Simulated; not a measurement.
# Ge2Ti2La, PBE: a self-consistent calculation at fixed positions

Program: an electronic-structure code (development build), plane waves with its own PAW datasets. The cell is a known structure type with other elements put in, then strained and with its atoms displaced. It was generated, and needn't be a real material.

## Input

Lengths are in Å, energies in eV and positions fractional. Keys for the starting density, mixing and convergence are left out.

```yaml
crystal:
  lattice:
    - [2.294625, 3.803562, 0.028624]
    - [-2.085845, 3.683022, 0.027951]
    - [0.001099, 0.053309, 6.893284]
  atoms:
    - { symbol: Ge, position: [0.351723, 0.285651, 0.31396] }
    - { symbol: Ge, position: [0.59698, 0.708569, 0.70284] }
    - { symbol: Ti, position: [0.320416, 0.320843, 0.634115] }
    - { symbol: Ti, position: [0.702299, 0.654289, 0.320186] }
    - { symbol: La, position: [0.080016, 0.889458, 0.008254] }
kpoints:
  mp_grid: { grid: [5, 5, 3], shift: [0.0, 0.0, 0.5] }
magnetization:
  spin_polarized: false
scf:
  occupations: { method: gaussian, width: 0.1294 }
  lower_state_search: "off"
hamiltonian:
  pseudopotentials: { kind: paw }
  xc: pbe
basis:
  ecutwfc: 420
```

## Result

- Free energy: -19839.2895 eV per cell, -3967.8579 eV per atom (its zero depends on the PAW datasets)
- Energy extrapolated to zero smearing: -19839.2573 eV per cell
- Valence electrons: 63
- k-points at the start of the run: 38
- Spin: not polarised

Electrons near each atom are the smooth valence density's integral over a sphere (radii in Å: Ge 1.40, Ti 1.40, La 1.40). The spheres may overlap, only waves up to 11 Å⁻¹ are summed, and the values aren't ionic charges.

| Atom | Electrons |
|---|---|
| Ge 1 | 13.53 |
| Ge 2 | 13.28 |
| Ti 3 | 11.13 |
| Ti 4 | 10.98 |
| La 5 | 8.25 |

Long-wave Fourier components of the smooth valence density, as its integral over the cell times exp(-iG·r), in electrons:

| h k l | d, Å | Re | Im |
|---|---|---|---|
| 0 0 1 | 6.893 | -11.8 | -1.68 |
| 1 0 0 | 3.871 | -17.0 | -4.91 |
| 1 1 0 | 3.739 | -16.1 | -0.99 |
| 0 1 0 | 3.688 | -9.35 | 2.71 |
| 0 0 2 | 3.446 | -17.0 | -0.59 |
| 1 0 1 | 3.386 | 11.1 | -2.37 |
| 1 0 -1 | 3.364 | 13.6 | 3.89 |
| 1 1 1 | 3.308 | 20.0 | 2.51 |
| 1 1 -1 | 3.265 | 7.02 | -4.09 |
| 0 1 1 | 3.263 | 1.77 | 6.79 |
| 0 1 -1 | 3.242 | 16.6 | 4.93 |
| 1 0 2 | 2.584 | 11.2 | -2.65 |
| 1 0 -2 | 2.564 | 16.3 | -5.04 |
| 1 1 2 | 2.554 | 11.5 | 3.53 |

This state isn't known to be the ground state.
